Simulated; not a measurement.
# Mg4O8Ge2, r2SCAN: a self-consistent calculation at fixed positions

Program: an electronic-structure code (development build), plane waves with its own PAW datasets. The cell is a crystal's, with a point defect. It was generated, and needn't be a real material.

## Input

Lengths are in Å, energies in eV and positions fractional. Keys for the starting density, mixing and convergence are left out.

```yaml
crystal:
  lattice:
    - [0.011141, 4.182552, 4.236187]
    - [4.072682, -0.022164, 4.269491]
    - [4.060525, 4.2037, -0.010007]
  atoms:
    - { symbol: Mg, position: [0.003837, 0.007979, 0.993259] }
    - { symbol: Mg, position: [0.484825, 0.978446, 0.018704] }
    - { symbol: Mg, position: [0.002278, 0.006367, 0.490669] }
    - { symbol: Mg, position: [0.992242, 0.523968, 0.976173] }
    - { symbol: O, position: [0.609988, 0.632827, 0.621422] }
    - { symbol: Ge, position: [0.39137, 0.337277, 0.399769] }
    - { symbol: O, position: [0.756462, 0.751011, 0.247893] }
    - { symbol: O, position: [0.255086, 0.740856, 0.281766] }
    - { symbol: O, position: [0.743772, 0.771155, 0.741892] }
    - { symbol: O, position: [0.744917, 0.230499, 0.254551] }
    - { symbol: O, position: [0.736355, 0.269378, 0.748755] }
    - { symbol: O, position: [0.265336, 0.232711, 0.756601] }
    - { symbol: Ge, position: [0.233753, 0.757842, 0.743328] }
    - { symbol: O, position: [0.24704, 0.243095, 0.259374] }
kpoints:
  mp_grid: { grid: [4, 4, 4], shift: [0.5, 0.0, 0.0] }
magnetization:
  spin_polarized: false
scf:
  occupations: { method: fermi_dirac }
  lower_state_search: "off"
hamiltonian:
  pseudopotentials: { kind: paw }
  xc: r2scan
basis:
  ecutwfc: 500
```

## Result

- Free energy: -20853.3708 eV per cell, -1489.5265 eV per atom (its zero depends on the PAW datasets)
- Energy extrapolated to zero smearing: -20853.3004 eV per cell
- Valence electrons: 116
- k-points at the start of the run: 32
- Spin: not polarised

Electrons near each atom are the smooth valence density's integral over a sphere (radii in Å: Mg 1.40, O 0.95, Ge 1.40). The spheres may overlap, only waves up to 11 Å⁻¹ are summed, and the values aren't ionic charges.

| Atom | Electrons |
|---|---|
| Mg 1 | 9.99 |
| Mg 2 | 9.88 |
| Mg 3 | 10.23 |
| Mg 4 | 9.97 |
| O 5 | 5.44 |
| Ge 6 | 14.56 |
| O 7 | 5.59 |
| O 8 | 5.76 |
| O 9 | 5.64 |
| O 10 | 5.89 |
| O 11 | 5.54 |
| O 12 | 5.87 |
| Ge 13 | 13.83 |
| O 14 | 5.77 |

Long-wave Fourier components of the smooth valence density, as the integral over the cell of the density times exp(-iG·r), in electrons:

| h k l | d, Å | Re | Im |
|---|---|---|---|
| 0 1 0 | 4.843 | 9.18 | 2.15 |
| 0 0 1 | 4.824 | 1.49 | 3.38 |
| 1 1 1 | 4.810 | -6.80 | 0.37 |
| 1 0 0 | 4.793 | 3.93 | -10.7 |
| 1 1 0 | 4.258 | 4.92 | 5.75 |
| 1 0 1 | 4.204 | 9.18 | 8.63 |
| 0 1 1 | 4.061 | -7.09 | 5.17 |
| 0 1 -1 | 3.007 | 18.2 | 5.54 |
| 2 1 1 | 2.976 | -8.20 | 5.37 |
| 1 2 1 | 2.947 | -18.2 | -8.39 |
| 1 0 -1 | 2.930 | 8.08 | -0.49 |
| 1 -1 0 | 2.921 | 7.87 | -5.40 |
| 1 1 2 | 2.921 | -17.7 | -0.18 |
| 1 2 0 | 2.564 | 22.1 | -1.14 |

This state isn't known to be the ground state.
